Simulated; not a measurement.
# Mg6Sb4, a composed functional: a self-consistent calculation at fixed positions

Program: an electronic-structure code (development build), plane waves with its own PAW datasets. The cell is a known structure type with other elements put in, at an estimated volume, with no exact symmetry. It was generated, and needn't be a real material.

## Input

Lengths are in Å, energies in eV and positions fractional. Keys for the starting density, mixing and convergence are left out.

```yaml
crystal:
  lattice:
    - [6.73933514, 3.86399754, -0.02401642]
    - [-2.28335089, 3.92792075, 0.00105767]
    - [-0.01982132, -0.00951289, 7.12709289]
  atoms:
    - { symbol: Mg, position: [0.162663, 0.464554, 0.627694] }
    - { symbol: Mg, position: [0.664886, 0.003587, 0.631443] }
    - { symbol: Mg, position: [0.332173, 0.987232, 0.351992] }
    - { symbol: Mg, position: [0.836571, 0.520317, 0.367079] }
    - { symbol: Sb, position: [0.183469, 0.486433, 0.236956] }
    - { symbol: Sb, position: [0.656444, 0.975259, 0.236085] }
    - { symbol: Sb, position: [0.343323, 0.996365, 0.764622] }
    - { symbol: Sb, position: [0.840501, 0.489696, 0.769835] }
    - { symbol: Mg, position: [0.00149, 0.000852, 0.994327] }
    - { symbol: Mg, position: [0.496361, 0.488466, 0.987219] }
kpoints:
  mp_grid: { grid: [3, 4, 3], shift: [0.5, 0.0, 0.5] }
magnetization:
  spin_polarized: false
scf:
  occupations: { method: fermi_dirac }
  lower_state_search: "off"
hamiltonian:
  pseudopotentials: { kind: paw }
  xc: { exchange: { b88: 0.71, slater: 0.29 }, correlation: lyp }
basis:
  ecutwfc: 420
```

## Result

- Free energy: -37241.8169 eV per cell, -3724.1817 eV per atom (its zero depends on the PAW datasets)
- Energy extrapolated to zero smearing: -37241.8136 eV per cell
- Valence electrons: 120
- k-points at the start of the run: 19
- Spin: not polarised

Electrons near each atom are the smooth valence density's integral over a sphere (radii in Å: Mg 1.40, Sb 1.40). The spheres may overlap, only waves up to 11 Å⁻¹ are summed, and the values aren't ionic charges.

| Atom | Electrons |
|---|---|
| Mg 1 | 9.02 |
| Mg 2 | 9.02 |
| Mg 3 | 9.10 |
| Mg 4 | 8.97 |
| Sb 5 | 13.39 |
| Sb 6 | 13.37 |
| Sb 7 | 13.36 |
| Sb 8 | 13.36 |
| Mg 9 | 8.71 |
| Mg 10 | 8.76 |

Long-wave Fourier components of the smooth valence density, as its integral over the cell times exp(-iG·r), in electrons:

| h k l | d, Å | Re | Im |
|---|---|---|---|
| 1 0 0 | 7.768 | -1.93 | -1.36 |
| 0 0 1 | 7.127 | -0.78 | 0.17 |
| 1 0 -1 | 5.268 | 1.23 | -1.70 |
| 1 0 1 | 5.236 | -2.32 | 1.03 |
| 0 1 0 | 4.543 | 0.19 | -0.62 |
| 1 -1 0 | 3.932 | -19.5 | 2.51 |
| 1 1 0 | 3.912 | -25.6 | -1.35 |
| 2 0 0 | 3.884 | -19.6 | 1.83 |
| 0 1 1 | 3.832 | 4.15 | -0.75 |
| 0 1 -1 | 3.830 | -3.59 | 0.10 |
| 0 0 2 | 3.563 | -28.9 | 2.41 |
| 1 -1 -1 | 3.448 | 7.10 | 0.78 |
| 1 -1 1 | 3.438 | 36.7 | -3.81 |
| 1 1 -1 | 3.433 | 9.39 | -1.91 |

This state isn't known to be the ground state.
